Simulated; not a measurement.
# CaO3Si, r2SCAN: a self-consistent calculation at fixed positions

Program: an electronic-structure code (development build), plane waves with its own PAW datasets. The cell matches entry 1545170 of the Crystallography Open Database, at 1.013 times its volume per atom.

## Input

Lengths are in Å, energies in eV and positions fractional. Keys for the starting density, mixing and convergence are left out.

```yaml
crystal:
  lattice:
    - [3.579169, 0.0, 0.0]
    - [0.0, 3.579169, 0.0]
    - [0.0, 0.0, 3.579169]
  atoms:
    - { symbol: Ca, position: [0.5, 0.5, 0.5] }
    - { symbol: O, position: [0.5, 0.0, 0.0] }
    - { symbol: O, position: [0.0, 0.5, 0.0] }
    - { symbol: O, position: [0.0, 0.0, 0.5] }
    - { symbol: Si, position: [0.0, 0.0, 0.0] }
kpoints:
  mp_grid: { grid: [5, 5, 5], shift: [0.5, 0.5, 0.5] }
magnetization:
  spin_polarized: false
scf:
  occupations: { method: methfessel_paxton, width: 0.2743 }
  lower_state_search: "off"
hamiltonian:
  pseudopotentials: { kind: paw }
  xc: r2scan
basis:
  ecutwfc: 500
```

## Result

- Free energy: -4174.0948 eV per cell, -834.8190 eV per atom (its zero depends on the PAW datasets)
- Energy extrapolated to zero smearing: -4174.0948 eV per cell
- Valence electrons: 32
- k-points at the start of the run: 10
- Spin: not polarised

Electrons near each atom are the smooth valence density's integral over a sphere (radii in Å: Ca 1.40, O 0.95, Si 1.40). The spheres may overlap, only waves up to 11 Å⁻¹ are summed, and the values aren't ionic charges.

| Atom | Electrons |
|---|---|
| Ca 1 | 8.59 |
| O 2 | 5.95 |
| O 3 | 5.95 |
| O 4 | 5.95 |
| Si 5 | 6.24 |

Long-wave Fourier components of the smooth valence density, as the integral over the cell of the density times exp(-iG·r), in electrons:

| h k l | d, Å | Re | Im |
|---|---|---|---|
| 0 0 1 | 3.579 | -0.09 | 0.00 |
| 0 1 0 | 3.579 | -0.09 | 0.00 |
| 1 0 0 | 3.579 | -0.09 | 0.00 |
| 0 1 1 | 2.531 | 1.19 | 0.00 |
| 0 1 -1 | 2.531 | 1.19 | 0.00 |
| 1 0 1 | 2.531 | 1.19 | 0.00 |
| 1 0 -1 | 2.531 | 1.19 | 0.00 |
| 1 1 0 | 2.531 | 1.19 | 0.00 |
| 1 -1 0 | 2.531 | 1.19 | 0.00 |
| 1 1 1 | 2.066 | -13.4 | 0.00 |
| 1 1 -1 | 2.066 | -13.4 | 0.00 |
| 1 -1 1 | 2.066 | -13.4 | 0.00 |
| 1 -1 -1 | 2.066 | -13.4 | 0.00 |
| 0 0 2 | 1.790 | 10.7 | 0.00 |

This state isn't known to be the ground state.
